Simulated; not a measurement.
# S4Cs3Zn, a composed functional: a self-consistent calculation at fixed positions

Program: an electronic-structure code (development build), plane waves with its own PAW datasets. The cell is a known structure type with other elements put in, at an estimated volume. It was generated, and needn't be a real material.

## Input

Lengths are in Å, energies in eV and positions fractional. Keys for the starting density, mixing and convergence are left out.

```yaml
crystal:
  lattice:
    - [-4.191589, 4.191589, 4.191589]
    - [4.191589, -4.191589, 4.191589]
    - [4.191589, 4.191589, -4.191589]
  atoms:
    - { symbol: S, position: [0.36, 0.36, 0.36] }
    - { symbol: S, position: [0.64, 0.0, 0.0] }
    - { symbol: S, position: [0.0, 0.0, 0.64] }
    - { symbol: S, position: [0.0, 0.64, 0.0] }
    - { symbol: Cs, position: [0.0, 0.5, 0.5] }
    - { symbol: Cs, position: [0.5, 0.0, 0.5] }
    - { symbol: Cs, position: [0.5, 0.5, 0.0] }
    - { symbol: Zn, position: [0.0, 0.0, 0.0] }
kpoints:
  mp_grid: { grid: [3, 3, 3], shift: [0.5, 0.5, 0.5] }
magnetization:
  spin_polarized: false
scf:
  occupations: { method: fermi_dirac, width: 0.0741 }
  lower_state_search: "off"
hamiltonian:
  pseudopotentials: { kind: paw }
  xc: { exchange: { slater: 0.7, pbe: 0.3 }, correlation: pbe }
basis:
  ecutwfc: 420
```

## Result

- Free energy: -23247.7561 eV per cell, -2905.9695 eV per atom (its zero depends on the PAW datasets)
- Energy extrapolated to zero smearing: -23247.5974 eV per cell
- Valence electrons: 63
- k-points at the start of the run: 4
- Spin: not polarised

Electrons near each atom are the smooth valence density's integral over a sphere (radii in Å: S 1.32, Cs 1.40, Zn 1.40). The spheres may overlap, only waves up to 11 Å⁻¹ are summed, and the values aren't ionic charges.

| Atom | Electrons |
|---|---|
| S 1 | 4.98 |
| S 2 | 4.98 |
| S 3 | 4.98 |
| S 4 | 4.98 |
| Cs 5 | 6.66 |
| Cs 6 | 6.66 |
| Cs 7 | 6.66 |
| Zn 8 | 10.90 |

Long-wave Fourier components of the smooth valence density, as its integral over the cell times exp(-iG·r), in electrons:

| h k l | d, Å | Re | Im |
|---|---|---|---|
| 0 0 1 | 5.928 | 7.79 | 0.00 |
| 0 1 0 | 5.928 | 7.79 | 0.00 |
| 0 1 -1 | 5.928 | 7.79 | 0.00 |
| 1 0 0 | 5.928 | 7.79 | 0.00 |
| 1 0 -1 | 5.928 | 7.79 | 0.00 |
| 1 -1 0 | 5.928 | 7.79 | 0.00 |
| 1 1 -1 | 4.192 | 14.2 | 0.00 |
| 1 -1 1 | 4.192 | 14.2 | 0.00 |
| 1 -1 -1 | 4.192 | 14.2 | 0.00 |
| 0 1 1 | 3.422 | 3.62 | 7.94 |
| 0 1 -2 | 3.422 | 3.62 | 7.94 |
| 0 2 -1 | 3.422 | 3.62 | -7.94 |
| 1 0 1 | 3.422 | 3.62 | 7.94 |
| 1 0 -2 | 3.422 | 3.62 | 7.94 |

This state isn't known to be the ground state.
